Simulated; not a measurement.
# OsRb2Cl6, r2SCAN: a self-consistent calculation at fixed positions

Program: an electronic-structure code (development build), plane waves with its own PAW datasets. The cell is a known structure type with other elements put in, at an estimated volume. It was generated, and needn't be a real material.

## Input

Lengths are in Å, energies in eV and positions fractional. Keys for the starting density, mixing and convergence are left out.

```yaml
crystal:
  lattice:
    - [0.0, 5.036704, 5.036704]
    - [5.036704, 0.0, 5.036704]
    - [5.036704, 5.036704, 0.0]
  atoms:
    - { symbol: Os, position: [0.0, 0.0, 0.0] }
    - { symbol: Rb, position: [0.25, 0.25, 0.25] }
    - { symbol: Rb, position: [0.75, 0.75, 0.75] }
    - { symbol: Cl, position: [0.755, 0.245, 0.245] }
    - { symbol: Cl, position: [0.245, 0.755, 0.245] }
    - { symbol: Cl, position: [0.245, 0.755, 0.755] }
    - { symbol: Cl, position: [0.755, 0.245, 0.755] }
    - { symbol: Cl, position: [0.245, 0.245, 0.755] }
    - { symbol: Cl, position: [0.755, 0.755, 0.245] }
kpoints:
  mp_grid: { grid: [3, 3, 3], shift: [0.0, 0.0, 0.0] }
magnetization:
  spin_polarized: false
scf:
  occupations: { method: gaussian, width: 0.0289 }
  lower_state_search: "off"
hamiltonian:
  pseudopotentials: { kind: paw }
  xc: r2scan
basis:
  ecutwfc: 500
```

## Result

- Free energy: -24466.5722 eV per cell, -2718.5080 eV per atom (its zero depends on the PAW datasets)
- Energy extrapolated to zero smearing: -24466.5658 eV per cell
- Valence electrons: 76
- k-points at the start of the run: 4
- Spin: not polarised

Electrons near each atom are the smooth valence density's integral over a sphere (radii in Å: Os 1.40, Rb 1.40, Cl 1.28). The spheres may overlap, only waves up to 11 Å⁻¹ are summed, and the values aren't ionic charges.

| Atom | Electrons |
|---|---|
| Os 1 | 14.42 |
| Rb 2 | 7.44 |
| Rb 3 | 7.44 |
| Cl 4 | 6.18 |
| Cl 5 | 6.18 |
| Cl 6 | 6.18 |
| Cl 7 | 6.18 |
| Cl 8 | 6.18 |
| Cl 9 | 6.18 |

Long-wave Fourier components of the smooth valence density, as its integral over the cell times exp(-iG·r), in electrons:

| h k l | d, Å | Re | Im |
|---|---|---|---|
| 0 0 1 | 5.816 | 14.5 | 0.00 |
| 0 1 0 | 5.816 | 14.5 | 0.00 |
| 1 0 0 | 5.816 | 14.5 | 0.00 |
| 1 1 1 | 5.816 | 14.5 | 0.00 |
| 0 1 1 | 5.037 | 10.7 | 0.00 |
| 1 0 1 | 5.037 | 10.7 | 0.00 |
| 1 1 0 | 5.037 | 10.7 | 0.00 |
| 1 2 1 | 3.562 | 11.8 | 0.00 |
| 2 1 1 | 3.562 | 11.8 | 0.00 |
| 0 1 -1 | 3.562 | 11.8 | 0.00 |
| 1 0 -1 | 3.562 | 11.8 | 0.00 |
| 1 1 2 | 3.562 | 11.8 | 0.00 |
| 1 -1 0 | 3.562 | 11.8 | 0.00 |
| 0 1 2 | 3.037 | 8.82 | 0.00 |

This state isn't known to be the ground state.
